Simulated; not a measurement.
# Ru2Cu, r2SCAN +U: a self-consistent calculation at fixed positions

Program: an electronic-structure code (development build), plane waves with its own PAW datasets. The cell is a known structure type with other elements put in, then strained and with its atoms displaced. It was generated, and needn't be a real material.

## Input

Lengths are in Å, energies in eV and positions fractional. Keys for the starting density, mixing and convergence are left out.

```yaml
crystal:
  lattice:
    - [2.725242, -0.014038, -0.005248]
    - [-0.014038, 2.676976, 0.008701]
    - [-0.010828, 0.017951, 5.605646]
  atoms:
    - { symbol: Ru, position: [0.468591, 0.458924, 0.280829] }
    - { symbol: Ru, position: [0.535763, 0.493907, 0.682495] }
    - { symbol: Cu, position: [0.004933, 0.014575, 0.995208] }
kpoints:
  mp_grid: { grid: [7, 7, 3], shift: [0.5, 0.5, 0.5] }
magnetization:
  spin_polarized: false
scf:
  occupations: { method: fermi_dirac, width: 0.0319 }
  lower_state_search: "off"
hamiltonian:
  pseudopotentials: { kind: paw }
  xc: r2scan
  hubbard:
    projectors: atomic
    sites:
      - { species: Cu, l: d, u_eff: 3.53 }
      - { species: Ru, l: d, u_eff: 3.37 }
basis:
  ecutwfc: 500
```

## Result

- Free energy: -18405.1193 eV per cell, -6135.0398 eV per atom (its zero depends on the PAW datasets)
- Energy extrapolated to zero smearing: -18405.1160 eV per cell
- Valence electrons: 51
- k-points at the start of the run: 74
- Spin: not polarised

Electrons near each atom are the smooth valence density's integral over a sphere (radii in Å: Ru 1.40, Cu 1.40). The spheres may overlap, only waves up to 11 Å⁻¹ are summed, and the values aren't ionic charges.

| Atom | Electrons |
|---|---|
| Ru 1 | 15.52 |
| Ru 2 | 15.41 |
| Cu 3 | 19.21 |

Eigenvalues of the Hubbard occupation matrices (for one spin):

- Ru 1 4d: 0.79 0.79 0.82 0.82 0.86
- Ru 2 4d: 0.78 0.79 0.81 0.82 0.86
- Cu 3 3d: 0.97 0.97 0.98 0.99 0.99

Long-wave Fourier components of the smooth valence density, as its integral over the cell times exp(-iG·r), in electrons:

| h k l | d, Å | Re | Im |
|---|---|---|---|
| 0 0 1 | 5.606 | 9.15 | -0.43 |
| 0 0 2 | 2.803 | -0.33 | -2.54 |
| 1 0 0 | 2.725 | -3.24 | -0.20 |
| 0 1 0 | 2.677 | -3.18 | -3.81 |
| 1 0 -1 | 2.454 | 20.8 | -1.81 |
| 1 0 1 | 2.447 | 14.6 | 0.15 |
| 0 1 1 | 2.422 | 15.9 | -0.01 |
| 0 1 -1 | 2.409 | 19.1 | -1.38 |
| 1 0 -2 | 1.958 | 18.4 | -2.82 |
| 1 0 2 | 1.950 | 21.1 | 2.51 |
| 0 1 2 | 1.942 | 20.0 | 3.19 |
| 0 1 -2 | 1.930 | 19.0 | -2.33 |
| 1 -1 0 | 1.920 | 21.6 | -1.06 |
| 1 1 0 | 1.900 | 20.8 | 0.01 |

This state isn't known to be the ground state.
